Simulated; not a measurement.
# MnCl2YRbS2, r2SCAN +U: a self-consistent calculation at fixed positions

Program: an electronic-structure code (development build), plane waves with its own PAW datasets. The cell is a stack of two films. It was generated, and needn't be a real material.

## Input

Lengths are in Å, energies in eV and positions fractional. Keys for the starting density, mixing and convergence are left out.

```yaml
crystal:
  lattice:
    - [3.82934, -0.030417, -0.041994]
    - [-1.941012, 3.336747, 0.015057]
    - [-0.158525, -0.025894, 14.517675]
  atoms:
    - { symbol: Mn, position: [0.330215, 0.467448, 0.158853] }
    - { symbol: Cl, position: [0.60209, 0.073507, 0.09966] }
    - { symbol: Cl, position: [0.988053, 0.77498, 0.274955] }
    - { symbol: "Y", position: [0.62073, 0.743838, 0.774598] }
    - { symbol: Rb, position: [0.321367, 0.090246, 0.48723] }
    - { symbol: S, position: [0.282187, 0.141152, 0.871774] }
    - { symbol: S, position: [0.993875, 0.443428, 0.663033] }
kpoints:
  mp_grid: { grid: [6, 5, 2], shift: [0.5, 0.5, 0.5] }
magnetization:
  spin_polarized: true
scf:
  occupations: { method: fermi_dirac }
hamiltonian:
  pseudopotentials: { kind: paw }
  xc: r2scan
  hubbard:
    projectors: all-electron-ortho-atomic
    sites: [{ species: Mn, l: d, u_eff: 6.34 }]
basis:
  ecutwfc: 500
```

## Result

- Free energy: -15030.6583 eV per cell, -2147.2369 eV per atom (its zero depends on the PAW datasets)
- Energy extrapolated to zero smearing: -15030.6520 eV per cell
- Valence electrons: 61
- k-points at the start of the run: 30
- Spin: collinear
- Total spin moment of the cell: about 5.0 μB

Electrons near each atom are the smooth valence density's integral over a sphere (radii in Å: Mn 1.40, Cl 1.28, Y 1.40, Rb 1.40, S 1.32). The spheres may overlap, only waves up to 11 Å⁻¹ are summed, and the values aren't ionic charges. The spin moments are the program's own, from other spheres that don't overlap.

| Atom | Electrons | Spin moment, μB |
|---|---|---|
| Mn 1 | 13.91 | 4.32 |
| Cl 2 | 6.40 | 0.03 |
| Cl 3 | 6.25 | 0.03 |
| Y 4 | 8.98 | 0.00 |
| Rb 5 | 7.47 | 0.00 |
| S 6 | 5.48 | 0.00 |
| S 7 | 5.42 | 0.00 |

Eigenvalues of the Hubbard occupation matrices (spin up; spin down):

- Mn 1 3d: 0.99 1.00 1.00 1.00 1.00; 0.01 0.02 0.02 0.06 0.07

Long-wave Fourier components of the smooth valence density, as its integral over the cell times exp(-iG·r), in electrons:

| h k l | d, Å | Re | Im |
|---|---|---|---|
| 0 0 1 | 14.515 | 6.50 | -3.93 |
| 0 0 2 | 7.258 | -13.8 | -11.8 |
| 0 0 3 | 4.838 | -19.9 | -6.90 |
| 0 0 4 | 3.629 | -3.08 | 3.86 |
| 1 -1 0 | 3.340 | 7.73 | 2.88 |
| 0 1 0 | 3.321 | -3.56 | -0.28 |
| 1 0 0 | 3.294 | -8.09 | -9.94 |
| 1 -1 -1 | 3.267 | 3.50 | 10.1 |
| 1 -1 1 | 3.243 | 3.51 | 7.08 |
| 0 1 -1 | 3.240 | -1.79 | -5.40 |
| 0 1 1 | 3.235 | -6.16 | 3.57 |
| 1 0 -1 | 3.227 | 1.68 | -1.22 |
| 1 0 1 | 3.198 | -14.8 | -0.04 |
| 1 -1 -2 | 3.054 | -18.1 | -10.7 |

This state isn't known to be the ground state.
